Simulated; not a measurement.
# ThH2, PBE: a self-consistent calculation at fixed positions

Program: an electronic-structure code (development build), plane waves with its own PAW datasets. The cell is strained, with displaced atoms. It was generated, and needn't be a real material.

## Input

Lengths are in Å, energies in eV and positions fractional. Keys for the starting density, mixing and convergence are left out.

```yaml
crystal:
  lattice:
    - [-2.014481, 2.024248, 2.464117]
    - [2.016605, -2.021527, 2.463631]
    - [2.025133, 2.032179, -2.4619]
  atoms:
    - { symbol: Th, position: [0.986971, 0.007435, 0.994349] }
    - { symbol: H, position: [0.771198, 0.237959, 0.51849] }
    - { symbol: H, position: [0.21735, 0.734485, 0.484032] }
kpoints:
  mp_grid: { grid: [6, 6, 6], shift: [0.0, 0.5, 0.5] }
magnetization:
  spin_polarized: false
scf:
  occupations: { method: fermi_dirac }
  lower_state_search: "off"
hamiltonian:
  pseudopotentials: { kind: paw }
  xc: pbe
basis:
  ecutwfc: 420
```

## Result

- Free energy: -13266.8096 eV per cell, -4422.2699 eV per atom (its zero depends on the PAW datasets)
- Energy extrapolated to zero smearing: -13266.7918 eV per cell
- Valence electrons: 14
- k-points at the start of the run: 108
- Spin: not polarised

Electrons near each atom are the smooth valence density's integral over a sphere (radii in Å: Th 1.40, H 0.66). The spheres may overlap, only waves up to 11 Å⁻¹ are summed, and the values aren't ionic charges.

| Atom | Electrons |
|---|---|
| Th 1 | 8.55 |
| H 2 | 0.70 |
| H 3 | 0.70 |

Long-wave Fourier components of the smooth valence density, as its integral over the cell times exp(-iG·r), in electrons:

| h k l | d, Å | Re | Im |
|---|---|---|---|
| 1 0 0 | 3.134 | 4.31 | 0.35 |
| 0 1 -1 | 3.130 | 3.88 | -0.35 |
| 0 1 0 | 3.126 | 4.02 | -0.19 |
| 1 0 -1 | 3.124 | 3.94 | 0.18 |
| 0 0 1 | 2.871 | 2.11 | 0.14 |
| 1 -1 0 | 2.856 | 2.06 | 0.52 |
| 1 1 -1 | 2.464 | 1.20 | -0.17 |
| 1 -1 1 | 2.028 | 2.05 | 0.12 |
| 1 -1 -1 | 2.021 | 2.07 | 0.05 |
| 1 1 0 | 1.871 | 1.56 | 0.13 |
| 1 1 -2 | 1.868 | 1.57 | 0.10 |
| 2 0 -1 | 1.866 | 1.54 | 0.15 |
| 0 2 -1 | 1.865 | 1.55 | 0.07 |
| 1 0 1 | 1.705 | 0.08 | 0.02 |

This state isn't known to be the ground state.
